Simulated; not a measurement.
# Ag2Nb2O4, LDA with spin-orbit coupling: a self-consistent calculation at fixed positions

Program: an electronic-structure code (development build), plane waves with its own PAW datasets. The cell is a known structure type with other elements put in, then strained and with its atoms displaced. It was generated, and needn't be a real material.

## Input

Lengths are in Å, energies in eV and positions fractional. Keys for the starting density, mixing and convergence are left out.

```yaml
crystal:
  lattice:
    - [1.623269, 2.772885, 0.026894]
    - [-1.485313, 2.693236, 0.065557]
    - [-0.148124, 0.204496, 12.213519]
  atoms:
    - { symbol: Ag, position: [0.27577, 0.397083, 0.235562] }
    - { symbol: Ag, position: [0.657735, 0.663039, 0.760756] }
    - { symbol: Nb, position: [0.925797, 0.02157, 0.988195], spin: 1, spin_axis: [-0.01213, 0.01674, 0.99979] }
    - { symbol: Nb, position: [0.09605, 0.948179, 0.497644], spin: 1, spin_axis: [-0.01213, 0.01674, 0.99979] }
    - { symbol: O, position: [0.351003, 0.297327, 0.083441] }
    - { symbol: O, position: [0.747545, 0.648742, 0.576365] }
    - { symbol: O, position: [0.314435, 0.300465, 0.42458] }
    - { symbol: O, position: [0.626437, 0.709652, 0.903906] }
kpoints:
  mp_grid: { grid: [6, 7, 2], shift: [0.0, 0.0, 0.5] }
magnetization:
  noncollinear: true
  spin_orbit: true
scf:
  occupations: { method: fermi_dirac }
hamiltonian:
  pseudopotentials: { kind: paw_fr }
  xc: lda
basis:
  ecutwfc: 420
```

## Result

- Free energy: -26027.7192 eV per cell, -3253.4649 eV per atom (its zero depends on the PAW datasets)
- Energy extrapolated to zero smearing: -26027.6611 eV per cell
- Valence electrons: 88
- k-points at the start of the run: 84
- Spin: spinor wavefunctions, with every site's spin moment under 0.01 μB

Electrons near each atom are the smooth valence density's integral over a sphere (radii in Å: Ag 1.40, Nb 1.40, O 0.95). The spheres may overlap, only waves up to 11 Å⁻¹ are summed, and the values aren't ionic charges.

| Atom | Electrons |
|---|---|
| Ag 1 | 18.27 |
| Ag 2 | 18.58 |
| Nb 3 | 11.86 |
| Nb 4 | 12.41 |
| O 5 | 5.79 |
| O 6 | 5.79 |
| O 7 | 5.89 |
| O 8 | 5.95 |

Long-wave Fourier components of the smooth valence density, as its integral over the cell times exp(-iG·r), in electrons:

| h k l | d, Å | Re | Im |
|---|---|---|---|
| 0 0 1 | 12.205 | 2.37 | 1.18 |
| 0 0 2 | 6.103 | -0.99 | 1.44 |
| 0 0 3 | 4.068 | -9.86 | 1.21 |
| 0 0 4 | 3.051 | 29.4 | 2.67 |
| 1 0 0 | 2.760 | -4.91 | -2.55 |
| 1 1 0 | 2.729 | -9.94 | 0.10 |
| 1 0 -1 | 2.696 | 25.0 | 8.83 |
| 1 0 1 | 2.689 | -31.3 | 1.16 |
| 1 1 1 | 2.683 | 27.2 | 4.22 |
| 1 1 -1 | 2.644 | -25.1 | 2.85 |
| 0 1 0 | 2.641 | -9.52 | 3.37 |
| 0 1 1 | 2.602 | -23.1 | 0.78 |
| 0 1 -1 | 2.561 | 23.5 | -4.99 |
| 1 1 2 | 2.524 | 19.3 | 2.52 |

This state isn't known to be the ground state.
